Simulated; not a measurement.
# CaAu2As2, a composed functional: a self-consistent calculation at fixed positions

Program: an electronic-structure code (development build), plane waves with its own PAW datasets. The cell is a known structure type with other elements put in, at an estimated volume. It was generated, and needn't be a real material.

## Input

Lengths are in Å, energies in eV and positions fractional. Keys for the starting density, mixing and convergence are left out.

```yaml
crystal:
  lattice:
    - [2.20096, 3.812174, 0.0]
    - [-2.20096, 3.812174, 0.0]
    - [0.0, 0.0, 7.231726]
  atoms:
    - { symbol: Ca, position: [0.0, 0.0, 0.0] }
    - { symbol: Au, position: [0.3333, 0.3334, 0.6342] }
    - { symbol: Au, position: [0.6667, 0.6666, 0.3658] }
    - { symbol: As, position: [0.3333, 0.3334, 0.2507] }
    - { symbol: As, position: [0.6667, 0.6666, 0.7493] }
kpoints:
  mp_grid: { grid: [5, 5, 3], shift: [0.0, 0.0, 0.0] }
magnetization:
  spin_polarized: false
scf:
  occupations: { method: fermi_dirac }
  lower_state_search: "off"
hamiltonian:
  pseudopotentials: { kind: paw }
  xc: { exchange: r2scan, correlation: pbe }
basis:
  ecutwfc: 500
```

## Result

- Free energy: -37874.8782 eV per cell, -7574.9756 eV per atom (its zero depends on the PAW datasets)
- Energy extrapolated to zero smearing: -37874.8201 eV per cell
- Valence electrons: 78
- k-points at the start of the run: 24
- Spin: not polarised

Electrons near each atom are the smooth valence density's integral over a sphere (radii in Å: Ca 1.40, Au 1.40, As 1.40). The spheres may overlap, only waves up to 11 Å⁻¹ are summed, and the values aren't ionic charges.

| Atom | Electrons |
|---|---|
| Ca 1 | 8.33 |
| Au 2 | 17.76 |
| Au 3 | 17.76 |
| As 4 | 14.04 |
| As 5 | 14.04 |

Long-wave Fourier components of the smooth valence density, as its integral over the cell times exp(-iG·r), in electrons:

| h k l | d, Å | Re | Im |
|---|---|---|---|
| 0 0 1 | 7.232 | -14.5 | 0.00 |
| 0 1 0 | 3.812 | -18.8 | 0.00 |
| 1 1 0 | 3.812 | -18.8 | 0.00 |
| 1 0 0 | 3.812 | -18.8 | 0.00 |
| 0 0 2 | 3.616 | -19.2 | 0.00 |
| 0 1 1 | 3.372 | 12.6 | 0.00 |
| 0 1 -1 | 3.372 | 16.6 | 0.00 |
| 1 1 1 | 3.372 | 16.6 | 0.00 |
| 1 1 -1 | 3.372 | 12.5 | 0.00 |
| 1 0 1 | 3.372 | 12.5 | 0.00 |
| 1 0 -1 | 3.372 | 16.6 | 0.00 |
| 0 1 2 | 2.623 | -2.31 | 0.00 |
| 0 1 -2 | 2.623 | 32.9 | 0.00 |
| 1 1 2 | 2.623 | 32.8 | 0.00 |

This state isn't known to be the ground state.
